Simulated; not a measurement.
# Zn2Al3O8, BLYP: a self-consistent calculation at fixed positions

Program: an electronic-structure code (development build), plane waves with its own PAW datasets. The cell is a crystal's, with a point defect. It was generated, and needn't be a real material.

## Input

Lengths are in Å, energies in eV and positions fractional. Keys for the starting density, mixing and convergence are left out.

```yaml
crystal:
  lattice:
    - [0.099117, 3.935921, 3.977777]
    - [4.191556, -0.029243, 4.106137]
    - [4.080933, 3.953657, 0.08138]
  atoms:
    - { symbol: Zn, position: [0.140682, 0.13463, 0.109479] }
    - { symbol: Zn, position: [0.867113, 0.865125, 0.895847] }
    - { symbol: Al, position: [0.539369, 0.482855, 0.514377] }
    - { symbol: Al, position: [0.996475, 0.52378, 0.492028] }
    - { symbol: Al, position: [0.514804, 0.482972, 0.021203] }
    - { symbol: O, position: [0.27088, 0.24805, 0.286071] }
    - { symbol: O, position: [0.267504, 0.749006, 0.763472] }
    - { symbol: O, position: [0.245271, 0.277827, 0.736759] }
    - { symbol: O, position: [0.781311, 0.269608, 0.759671] }
    - { symbol: O, position: [0.733588, 0.226262, 0.274621] }
    - { symbol: O, position: [0.730871, 0.742251, 0.732902] }
    - { symbol: O, position: [0.222302, 0.702261, 0.273362] }
    - { symbol: O, position: [0.744067, 0.722469, 0.271484] }
kpoints:
  mp_grid: { grid: [4, 4, 4], shift: [0.0, 0.0, 0.5] }
magnetization:
  spin_polarized: false
scf:
  occupations: { method: fermi_dirac, width: 0.018 }
  lower_state_search: "off"
hamiltonian:
  pseudopotentials: { kind: paw }
  xc: blyp
basis:
  ecutwfc: 420
```

## Result

- Free energy: -12836.6698 eV per cell, -987.4361 eV per atom (its zero depends on the PAW datasets)
- Energy extrapolated to zero smearing: -12836.6631 eV per cell
- Valence electrons: 81
- k-points at the start of the run: 32
- Spin: not polarised

Electrons near each atom are the smooth valence density's integral over a sphere (radii in Å: Zn 1.40, Al 1.40, O 0.95). The spheres may overlap, only waves up to 11 Å⁻¹ are summed, and the values aren't ionic charges.

| Atom | Electrons |
|---|---|
| Zn 1 | 12.40 |
| Zn 2 | 12.59 |
| Al 3 | 3.19 |
| Al 4 | 4.71 |
| Al 5 | 3.63 |
| O 6 | 5.63 |
| O 7 | 5.62 |
| O 8 | 5.75 |
| O 9 | 5.85 |
| O 10 | 5.68 |
| O 11 | 5.68 |
| O 12 | 5.89 |
| O 13 | 5.87 |

Long-wave Fourier components of the smooth valence density, as its integral over the cell times exp(-iG·r), in electrons:

| h k l | d, Å | Re | Im |
|---|---|---|---|
| 0 1 0 | 4.737 | 5.57 | -0.17 |
| 1 1 1 | 4.691 | -5.04 | 0.32 |
| 0 0 1 | 4.570 | 10.4 | -0.21 |
| 1 0 0 | 4.542 | 11.1 | 0.17 |
| 0 1 1 | 4.082 | 2.20 | 0.22 |
| 1 1 0 | 3.997 | -2.28 | 0.98 |
| 1 0 1 | 3.959 | 0.10 | 0.42 |
| 1 2 1 | 2.933 | -18.1 | 0.82 |
| 1 -1 0 | 2.846 | 16.3 | 0.85 |
| 1 1 2 | 2.839 | -16.2 | 2.30 |
| 0 1 -1 | 2.829 | 16.5 | 0.74 |
| 2 1 1 | 2.797 | -15.7 | 0.11 |
| 1 0 -1 | 2.785 | 15.4 | -0.44 |
| 0 2 1 | 2.490 | -15.0 | 0.09 |

This state isn't known to be the ground state.
